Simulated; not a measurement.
# La2Pd4, LDA: a self-consistent calculation at fixed positions

Program: an electronic-structure code (development build), plane waves with its own PAW datasets. The cell is a known structure type with other elements put in, then strained and with its atoms displaced. It was generated, and needn't be a real material.

## Input

Lengths are in Å, energies in eV and positions fractional. Keys for the starting density, mixing and convergence are left out.

```yaml
crystal:
  lattice:
    - [-0.059845, 4.201415, 4.180913]
    - [4.184185, -0.091872, 4.21294]
    - [4.008439, 4.057697, 0.083873]
  atoms:
    - { symbol: La, position: [0.047921, 0.981901, 0.968775] }
    - { symbol: La, position: [0.187576, 0.27983, 0.281077] }
    - { symbol: Pd, position: [0.617964, 0.641774, 0.588583] }
    - { symbol: Pd, position: [0.125975, 0.645782, 0.603098] }
    - { symbol: Pd, position: [0.601302, 0.617803, 0.148261] }
    - { symbol: Pd, position: [0.597111, 0.143745, 0.599575] }
kpoints:
  mp_grid: { grid: [4, 4, 4], shift: [0.0, 0.5, 0.5] }
magnetization:
  spin_polarized: false
scf:
  occupations: { method: fermi_dirac }
  lower_state_search: "off"
hamiltonian:
  pseudopotentials: { kind: paw }
  xc: lda
basis:
  ecutwfc: 420
```

## Result

- Free energy: -39532.9243 eV per cell, -6588.8207 eV per atom (its zero depends on the PAW datasets)
- Energy extrapolated to zero smearing: -39532.8584 eV per cell
- Valence electrons: 94
- k-points at the start of the run: 32
- Spin: not polarised

Electrons near each atom are the smooth valence density's integral over a sphere (radii in Å: La 1.40, Pd 1.40). The spheres may overlap, only waves up to 11 Å⁻¹ are summed, and the values aren't ionic charges.

| Atom | Electrons |
|---|---|
| La 1 | 8.17 |
| La 2 | 8.17 |
| Pd 3 | 17.15 |
| Pd 4 | 17.14 |
| Pd 5 | 17.17 |
| Pd 6 | 17.13 |

Long-wave Fourier components of the smooth valence density, as its integral over the cell times exp(-iG·r), in electrons:

| h k l | d, Å | Re | Im |
|---|---|---|---|
| 0 1 0 | 4.909 | -14.9 | 16.0 |
| 1 0 0 | 4.858 | -15.6 | 8.49 |
| 1 1 1 | 4.766 | -13.2 | -15.2 |
| 0 0 1 | 4.638 | -22.4 | 8.31 |
| 1 0 1 | 4.170 | 6.69 | -0.64 |
| 1 1 0 | 4.154 | 2.99 | -2.26 |
| 0 1 1 | 4.120 | 2.81 | 4.18 |
| 1 -1 0 | 3.018 | 7.39 | -1.34 |
| 1 2 1 | 2.968 | 7.54 | -2.52 |
| 2 1 1 | 2.963 | 6.44 | 4.71 |
| 0 1 -1 | 2.923 | 7.03 | -6.07 |
| 1 0 -1 | 2.884 | 6.66 | -3.25 |
| 1 1 2 | 2.851 | 7.02 | 2.47 |
| 2 0 1 | 2.554 | 8.54 | 19.7 |

This state isn't known to be the ground state.
